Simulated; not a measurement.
# KTmSe2, r2SCAN: a self-consistent calculation at fixed positions

Program: an electronic-structure code (development build), plane waves with its own PAW datasets. The cell is a known structure type with other elements put in, at an estimated volume. It was generated, and needn't be a real material.

## Input

Lengths are in Å, energies in eV and positions fractional. Keys for the starting density, mixing and convergence are left out.

```yaml
crystal:
  lattice:
    - [2.076382, 3.596395, 0.0]
    - [-2.076382, 3.596395, 0.0]
    - [0.0, -2.397597, 7.603805]
  atoms:
    - { symbol: K, position: [0.0, 0.0, 0.0] }
    - { symbol: Tm, position: [0.5, 0.5, 0.5] }
    - { symbol: Se, position: [0.23376, 0.23376, 0.70128] }
    - { symbol: Se, position: [0.76624, 0.76624, 0.29872] }
kpoints:
  mp_grid: { grid: [5, 5, 3], shift: [0.5, 0.5, 0.0] }
magnetization:
  spin_polarized: false
scf:
  occupations: { method: cold, width: 0.0109 }
hamiltonian:
  pseudopotentials: { kind: paw }
  xc: r2scan
basis:
  ecutwfc: 500
```

## Result

- Free energy: -25427.7729 eV per cell, -6356.9432 eV per atom (its zero depends on the PAW datasets)
- Energy extrapolated to zero smearing: -25427.7729 eV per cell
- Valence electrons: 64
- k-points at the start of the run: 24
- Spin: not polarised

Electrons near each atom are the smooth valence density's integral over a sphere (radii in Å: K 1.40, Tm 1.40, Se 1.40). The spheres may overlap, only waves up to 11 Å⁻¹ are summed, and the values aren't ionic charges.

| Atom | Electrons |
|---|---|
| K 1 | 7.84 |
| Tm 2 | 20.78 |
| Se 3 | 15.11 |
| Se 4 | 15.11 |

Long-wave Fourier components of the smooth valence density, as its integral over the cell times exp(-iG·r), in electrons:

| h k l | d, Å | Re | Im |
|---|---|---|---|
| 0 0 1 | 7.604 | -22.4 | 0.00 |
| 0 0 2 | 3.802 | 3.11 | 0.00 |
| 0 1 0 | 3.553 | -8.85 | 0.00 |
| 1 0 0 | 3.553 | -8.85 | 0.00 |
| 1 1 -1 | 3.553 | -8.85 | 0.00 |
| 0 1 -1 | 3.430 | -0.78 | 0.00 |
| 1 0 -1 | 3.430 | -0.78 | 0.00 |
| 1 1 0 | 3.430 | -0.79 | 0.00 |
| 0 1 1 | 3.042 | 41.2 | 0.00 |
| 1 0 1 | 3.042 | 41.2 | 0.00 |
| 1 1 -2 | 3.042 | 41.2 | 0.00 |
| 0 1 -2 | 2.824 | -0.16 | 0.00 |
| 1 0 -2 | 2.824 | -0.16 | 0.00 |
| 1 1 1 | 2.824 | -0.16 | 0.00 |

This state isn't known to be the ground state.
